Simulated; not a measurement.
# Ti4O12Th2, PBE: a self-consistent calculation at fixed positions

Program: an electronic-structure code (development build), plane waves with its own PAW datasets. The cell matches entry 2310475 of the Crystallography Open Database, at 1.038 times its volume per atom.

## Input

Lengths are in Å, energies in eV and positions fractional. Keys for the starting density, mixing and convergence are left out.

```yaml
crystal:
  lattice:
    - [8.40999251, 1.93619031, -6.24130745]
    - [4.97313318, -1.93619031, 0.0]
    - [1.53627385, 1.93619031, 6.24130745]
  atoms:
    - { symbol: Ti, position: [0.21375, 0.822, 0.60825] }
    - { symbol: Ti, position: [0.71375, 0.822, 0.10825] }
    - { symbol: Ti, position: [0.28625, 0.178, 0.89175] }
    - { symbol: Ti, position: [0.78625, 0.178, 0.39175] }
    - { symbol: O, position: [0.4435, 0.298, 0.8545] }
    - { symbol: O, position: [0.9435, 0.298, 0.3545] }
    - { symbol: O, position: [0.0565, 0.702, 0.6455] }
    - { symbol: O, position: [0.5565, 0.702, 0.1455] }
    - { symbol: Th, position: [0.0, 0.0, 0.0] }
    - { symbol: Th, position: [0.5, 0.0, 0.5] }
    - { symbol: O, position: [0.33, 0.974, 0.644] }
    - { symbol: O, position: [0.83, 0.974, 0.144] }
    - { symbol: O, position: [0.17, 0.026, 0.856] }
    - { symbol: O, position: [0.67, 0.026, 0.356] }
    - { symbol: O, position: [0.2715, 0.66, 0.3885] }
    - { symbol: O, position: [0.7715, 0.66, 0.8885] }
    - { symbol: O, position: [0.2285, 0.34, 0.1115] }
    - { symbol: O, position: [0.7285, 0.34, 0.6115] }
kpoints:
  mp_grid: { grid: [3, 5, 3], shift: [0.5, 0.5, 0.5] }
magnetization:
  spin_polarized: true
scf:
  occupations: { method: fermi_dirac }
hamiltonian:
  pseudopotentials: { kind: paw }
  xc: pbe
basis:
  ecutwfc: 420
```

## Result

- Free energy: -43304.8816 eV per cell, -2405.8268 eV per atom (its zero depends on the PAW datasets)
- Energy extrapolated to zero smearing: -43304.8816 eV per cell
- Valence electrons: 144
- k-points at the start of the run: 23
- Spin: collinear, with every site's spin moment under 0.01 μB

Electrons near each atom are the smooth valence density's integral over a sphere (radii in Å: Ti 1.40, O 0.95, Th 1.40). The spheres may overlap, only waves up to 11 Å⁻¹ are summed, and the values aren't ionic charges.

| Atom | Electrons |
|---|---|
| Ti 1 | 11.96 |
| Ti 2 | 11.96 |
| Ti 3 | 11.96 |
| Ti 4 | 11.96 |
| O 5 | 5.71 |
| O 6 | 5.71 |
| O 7 | 5.71 |
| O 8 | 5.71 |
| Th 9 | 8.54 |
| Th 10 | 8.54 |
| O 11 | 5.74 |
| O 12 | 5.74 |
| O 13 | 5.74 |
| O 14 | 5.74 |
| O 15 | 5.75 |
| O 16 | 5.75 |
| O 17 | 5.75 |
| O 18 | 5.75 |

Long-wave Fourier components of the smooth valence density, as its integral over the cell times exp(-iG·r), in electrons:

| h k l | d, Å | Re | Im |
|---|---|---|---|
| 1 0 -1 | 6.241 | -26.1 | 0.00 |
| 2 1 0 | 4.829 | 15.1 | 0.00 |
| 1 1 1 | 4.356 | -15.2 | 0.00 |
| 1 0 1 | 3.539 | 27.1 | 0.00 |
| 0 1 0 | 3.539 | 27.1 | 0.00 |
| 3 1 -1 | 3.442 | 40.5 | 0.00 |
| 2 0 0 | 3.375 | -32.8 | 0.00 |
| 1 1 -1 | 3.375 | -32.8 | 0.00 |
| 2 0 -2 | 3.121 | 12.4 | 0.00 |
| 0 1 2 | 2.964 | 35.1 | 0.00 |
| 0 0 2 | 2.848 | 7.14 | 0.00 |
| 1 -1 -1 | 2.848 | 7.14 | 0.00 |
| 3 0 -1 | 2.608 | -9.43 | 0.00 |
| 2 1 -2 | 2.608 | -9.43 | 0.00 |

This state isn't known to be the ground state.
